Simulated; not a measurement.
# ScCrF5, PBE with spin-orbit coupling: a self-consistent calculation at fixed positions

Program: an electronic-structure code (development build), plane waves with its own PAW datasets. The cell is a crystal's, with a point defect. It was generated, and needn't be a real material.

## Input

Lengths are in Å, energies in eV and positions fractional. Keys for the starting density, mixing and convergence are left out.

```yaml
crystal:
  lattice:
    - [-0.092195, 5.314076, -0.217818]
    - [5.641252, -0.092195, 0.043154]
    - [2.741607, 2.777109, -4.422217]
  atoms:
    - { symbol: Sc, position: [0.982858, 0.978052, 0.012069] }
    - { symbol: Cr, position: [0.510378, 0.497178, 0.964381], spin: 3, spin_axis: [0.46485, 0.47087, -0.7498] }
    - { symbol: F, position: [0.207835, 0.233505, 0.021438] }
    - { symbol: F, position: [0.739762, 0.751325, 0.991745] }
    - { symbol: F, position: [0.727948, 0.221483, 0.026681] }
    - { symbol: F, position: [0.229689, 0.249659, 0.548171] }
    - { symbol: F, position: [0.804926, 0.806529, 0.420375] }
kpoints:
  mp_grid: { grid: [4, 4, 4], shift: [0.5, 0.0, 0.5] }
magnetization:
  noncollinear: true
  spin_orbit: true
scf:
  occupations: { method: fermi_dirac }
hamiltonian:
  pseudopotentials: { kind: paw_fr }
  xc: pbe
total_charge: -1
basis:
  ecutwfc: 420
```

## Result

- Free energy: -9557.2566 eV per cell, -1365.3224 eV per atom (its zero depends on the PAW datasets)
- Energy extrapolated to zero smearing: -9557.2476 eV per cell
- Valence electrons: 61
- k-points at the start of the run: 64
- Spin: spinor wavefunctions
- Total spin moment of the cell: about (0.6, 0.0, -4.9) μB

Electrons near each atom are the smooth valence density's integral over a sphere (radii in Å: Sc 1.40, Cr 1.40, F 0.96). The spheres may overlap, only waves up to 11 Å⁻¹ are summed, and the values aren't ionic charges. The spin moments are the program's own, under a smooth weight round each atom that overlaps its neighbours', so an atom can show some of a neighbour's spin and they needn't add up to the total.

| Atom | Electrons | Spin moment (x, y, z), μB |
|---|---|---|
| Sc 1 | 10.99 | 0.01, 0.00, -0.11 |
| Cr 2 | 13.42 | 0.42, 0.02, -3.58 |
| F 3 | 6.81 | 0.03, 0.00, -0.23 |
| F 4 | 6.80 | 0.03, 0.00, -0.21 |
| F 5 | 6.78 | 0.03, 0.00, -0.22 |
| F 6 | 6.71 | 0.01, 0.00, -0.06 |
| F 7 | 6.79 | 0.01, 0.00, -0.10 |

Long-wave Fourier components of the smooth valence density, as its integral over the cell times exp(-iG·r), in electrons:

| h k l | d, Å | Re | Im |
|---|---|---|---|
| 0 1 0 | 4.752 | 0.76 | -5.84 |
| 0 1 1 | 4.695 | -0.55 | -8.82 |
| 1 0 1 | 4.686 | -0.72 | 4.87 |
| 1 0 0 | 4.368 | 0.03 | 7.61 |
| 0 0 1 | 4.324 | 25.9 | -0.82 |
| 1 -1 0 | 3.926 | 36.6 | 1.53 |
| 1 1 1 | 3.800 | 24.0 | -0.29 |
| 1 -1 1 | 3.010 | 10.8 | 0.99 |
| 1 1 2 | 2.924 | -0.70 | 3.63 |
| 0 2 1 | 2.819 | 9.08 | -0.81 |
| 1 -1 -1 | 2.814 | 10.2 | -1.11 |
| 1 1 0 | 2.789 | 0.31 | 3.21 |
| 2 0 1 | 2.650 | 9.57 | -2.98 |
| 1 0 2 | 2.621 | -7.72 | 0.93 |

This state isn't known to be the ground state.
